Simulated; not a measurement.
# Pb2Ni2Co2, PBE: a self-consistent calculation at fixed positions

Program: an electronic-structure code (development build), plane waves with its own PAW datasets. The cell is a known structure type with other elements put in, then strained and with its atoms displaced. It was generated, and needn't be a real material.

## Input

Lengths are in Å, energies in eV and positions fractional. Keys for the starting density, mixing and convergence are left out.

```yaml
crystal:
  lattice:
    - [2.173831, 3.742904, -0.036366]
    - [-2.17066, 3.741074, -0.04272]
    - [0.008032, -0.057718, 5.43845]
  atoms:
    - { symbol: Pb, position: [0.325646, 0.305752, 0.257625] }
    - { symbol: Pb, position: [0.680906, 0.678389, 0.692746] }
    - { symbol: Ni, position: [0.303517, 0.357248, 0.729656] }
    - { symbol: Ni, position: [0.643797, 0.622587, 0.254683] }
    - { symbol: Co, position: [0.054732, 0.957265, 0.007223] }
    - { symbol: Co, position: [0.033332, 0.982789, 0.484099] }
kpoints:
  mp_grid: { grid: [5, 5, 4], shift: [0.0, 0.0, 0.5] }
magnetization:
  spin_polarized: false
scf:
  occupations: { method: fermi_dirac }
  lower_state_search: "off"
hamiltonian:
  pseudopotentials: { kind: paw }
  xc: pbe
basis:
  ecutwfc: 420
```

## Result

- Free energy: -45741.2441 eV per cell, -7623.5407 eV per atom (its zero depends on the PAW datasets)
- Energy extrapolated to zero smearing: -45741.1314 eV per cell
- Valence electrons: 98
- k-points at the start of the run: 50
- Spin: not polarised

Electrons near each atom are the smooth valence density's integral over a sphere (radii in Å: Pb 1.40, Ni 1.38, Co 1.39). The spheres may overlap, only waves up to 11 Å⁻¹ are summed, and the values aren't ionic charges.

| Atom | Electrons |
|---|---|
| Pb 1 | 12.41 |
| Pb 2 | 12.42 |
| Ni 3 | 17.90 |
| Ni 4 | 18.03 |
| Co 5 | 16.46 |
| Co 6 | 16.72 |

Long-wave Fourier components of the smooth valence density, as its integral over the cell times exp(-iG·r), in electrons:

| h k l | d, Å | Re | Im |
|---|---|---|---|
| 0 0 1 | 5.438 | -7.02 | -3.07 |
| 1 0 0 | 3.759 | 4.52 | -9.84 |
| 0 1 0 | 3.756 | 0.08 | 3.58 |
| 1 1 0 | 3.741 | 6.29 | -5.05 |
| 1 1 -1 | 3.113 | 17.4 | 8.24 |
| 0 1 -1 | 3.109 | -4.51 | 2.00 |
| 1 0 -1 | 3.104 | -8.23 | -5.23 |
| 1 0 1 | 3.080 | 11.7 | 0.29 |
| 0 1 1 | 3.071 | 9.29 | 0.04 |
| 1 1 1 | 3.052 | -11.3 | -6.04 |
| 0 0 2 | 2.719 | -13.6 | -5.01 |
| 1 1 -2 | 2.222 | 33.0 | -5.00 |
| 0 1 -2 | 2.216 | 37.8 | 2.14 |
| 1 0 -2 | 2.211 | 33.9 | -5.95 |

This state isn't known to be the ground state.
